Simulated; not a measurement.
# OsF6Cs, PBEsol: a self-consistent calculation at fixed positions

Program: an electronic-structure code (development build), plane waves with its own PAW datasets. The cell is a known structure type with other elements put in, at an estimated volume. It was generated, and needn't be a real material.

## Input

Lengths are in Å, energies in eV and positions fractional. Keys for the starting density, mixing and convergence are left out.

```yaml
crystal:
  lattice:
    - [5.091172, 0.0, 0.0]
    - [-0.63633, 5.051246, 0.0]
    - [-0.63633, -0.721516, 4.999457]
  atoms:
    - { symbol: Os, position: [0.0, 0.0, 0.0] }
    - { symbol: F, position: [0.717, 0.789, 0.103] }
    - { symbol: F, position: [0.103, 0.717, 0.789] }
    - { symbol: F, position: [0.789, 0.103, 0.717] }
    - { symbol: F, position: [0.283, 0.211, 0.897] }
    - { symbol: F, position: [0.897, 0.283, 0.211] }
    - { symbol: F, position: [0.211, 0.897, 0.283] }
    - { symbol: Cs, position: [0.5, 0.5, 0.5] }
kpoints:
  mp_grid: { grid: [4, 4, 4], shift: [0.5, 0.5, 0.5] }
magnetization:
  spin_polarized: false
scf:
  occupations: { method: fermi_dirac }
  lower_state_search: "off"
hamiltonian:
  pseudopotentials: { kind: paw }
  xc: pbesol
basis:
  ecutwfc: 420
```

## Result

- Free energy: -21639.1791 eV per cell, -2704.8974 eV per atom (its zero depends on the PAW datasets)
- Energy extrapolated to zero smearing: -21638.9874 eV per cell
- Valence electrons: 67
- k-points at the start of the run: 12
- Spin: not polarised

Electrons near each atom are the smooth valence density's integral over a sphere (radii in Å: Os 1.40, F 0.96, Cs 1.40). The spheres may overlap, only waves up to 11 Å⁻¹ are summed, and the values aren't ionic charges.

| Atom | Electrons |
|---|---|
| Os 1 | 16.21 |
| F 2 | 6.73 |
| F 3 | 6.73 |
| F 4 | 6.73 |
| F 5 | 6.73 |
| F 6 | 6.73 |
| F 7 | 6.73 |
| Cs 8 | 6.71 |

Long-wave Fourier components of the smooth valence density, as its integral over the cell times exp(-iG·r), in electrons:

| h k l | d, Å | Re | Im |
|---|---|---|---|
| 0 0 1 | 5.000 | 17.3 | 0.00 |
| 0 1 0 | 5.000 | 17.3 | 0.00 |
| 1 0 0 | 5.000 | 17.3 | 0.00 |
| 0 1 -1 | 3.818 | 12.1 | 0.00 |
| 1 0 -1 | 3.818 | 12.1 | 0.00 |
| 1 -1 0 | 3.818 | 12.1 | 0.00 |
| 1 0 1 | 3.307 | 15.5 | 0.00 |
| 1 1 0 | 3.307 | 15.5 | 0.00 |
| 0 1 1 | 3.307 | 15.5 | 0.00 |
| 1 1 -1 | 3.034 | 12.5 | 0.00 |
| 1 -1 1 | 3.034 | 12.5 | 0.00 |
| 1 -1 -1 | 3.034 | 12.5 | 0.00 |
| 1 1 1 | 2.546 | -17.5 | 0.00 |
| 0 0 2 | 2.500 | -5.70 | 0.00 |

This state isn't known to be the ground state.
